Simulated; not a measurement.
# H2S4, a composed functional: a self-consistent calculation at fixed positions

Program: an electronic-structure code (development build), plane waves with its own PAW datasets. The cell is a known structure type with other elements put in, at an estimated volume, with no exact symmetry. It was generated, and needn't be a real material.

## Input

Lengths are in Å, energies in eV and positions fractional. Keys for the starting density, mixing and convergence are left out.

```yaml
crystal:
  lattice:
    - [1.51207127, 2.63203636, -0.01961654]
    - [-1.5141651, 2.63324531, -0.00452392]
    - [-0.05932811, -0.0547859, 11.97455733]
  atoms:
    - { symbol: H, position: [0.33356, 0.354851, 0.252309] }
    - { symbol: H, position: [0.665041, 0.670134, 0.752229] }
    - { symbol: S, position: [0.32614, 0.34903, 0.620273] }
    - { symbol: S, position: [0.6605, 0.674054, 0.121101] }
    - { symbol: S, position: [0.334025, 0.33746, 0.882415] }
    - { symbol: S, position: [0.68121, 0.655374, 0.381018] }
kpoints:
  mp_grid: { grid: [7, 7, 2], shift: [0.0, 0.0, 0.0] }
magnetization:
  spin_polarized: false
scf:
  occupations: { method: fermi_dirac }
  lower_state_search: "off"
hamiltonian:
  pseudopotentials: { kind: paw }
  xc: { exchange: { b88: 0.61, pbe: 0.39 }, correlation: lda }
basis:
  ecutwfc: 420
```

## Result

- Free energy: -3707.6616 eV per cell, -617.9436 eV per atom (its zero depends on the PAW datasets)
- Energy extrapolated to zero smearing: -3707.5579 eV per cell
- Valence electrons: 26
- k-points at the start of the run: 50
- Spin: not polarised

Electrons near each atom are the smooth valence density's integral over a sphere (radii in Å: H 0.66, S 1.32). The spheres may overlap, only waves up to 11 Å⁻¹ are summed, and the values aren't ionic charges.

| Atom | Electrons |
|---|---|
| H 1 | 0.44 |
| H 2 | 0.43 |
| S 3 | 4.86 |
| S 4 | 4.86 |
| S 5 | 4.86 |
| S 6 | 4.86 |

Long-wave Fourier components of the smooth valence density, as its integral over the cell times exp(-iG·r), in electrons:

| h k l | d, Å | Re | Im |
|---|---|---|---|
| 0 0 1 | 11.974 | 0.01 | -0.06 |
| 0 0 2 | 5.987 | -0.35 | 0.03 |
| 0 0 3 | 3.991 | 0.03 | 0.09 |
| 0 0 4 | 2.993 | -8.74 | 0.23 |
| 1 1 0 | 2.633 | -4.24 | 0.14 |
| 0 1 0 | 2.625 | -4.67 | 0.13 |
| 1 0 0 | 2.623 | -4.20 | 0.00 |
| 1 1 -1 | 2.576 | 3.59 | -0.07 |
| 1 0 -1 | 2.569 | -3.86 | -0.06 |
| 1 1 1 | 2.566 | -3.59 | 0.06 |
| 0 1 1 | 2.566 | 3.71 | -0.03 |
| 0 1 -1 | 2.562 | -3.26 | 0.04 |
| 1 0 1 | 2.555 | 3.36 | -0.08 |
| 1 1 -2 | 2.418 | 0.17 | 0.07 |

This state isn't known to be the ground state.
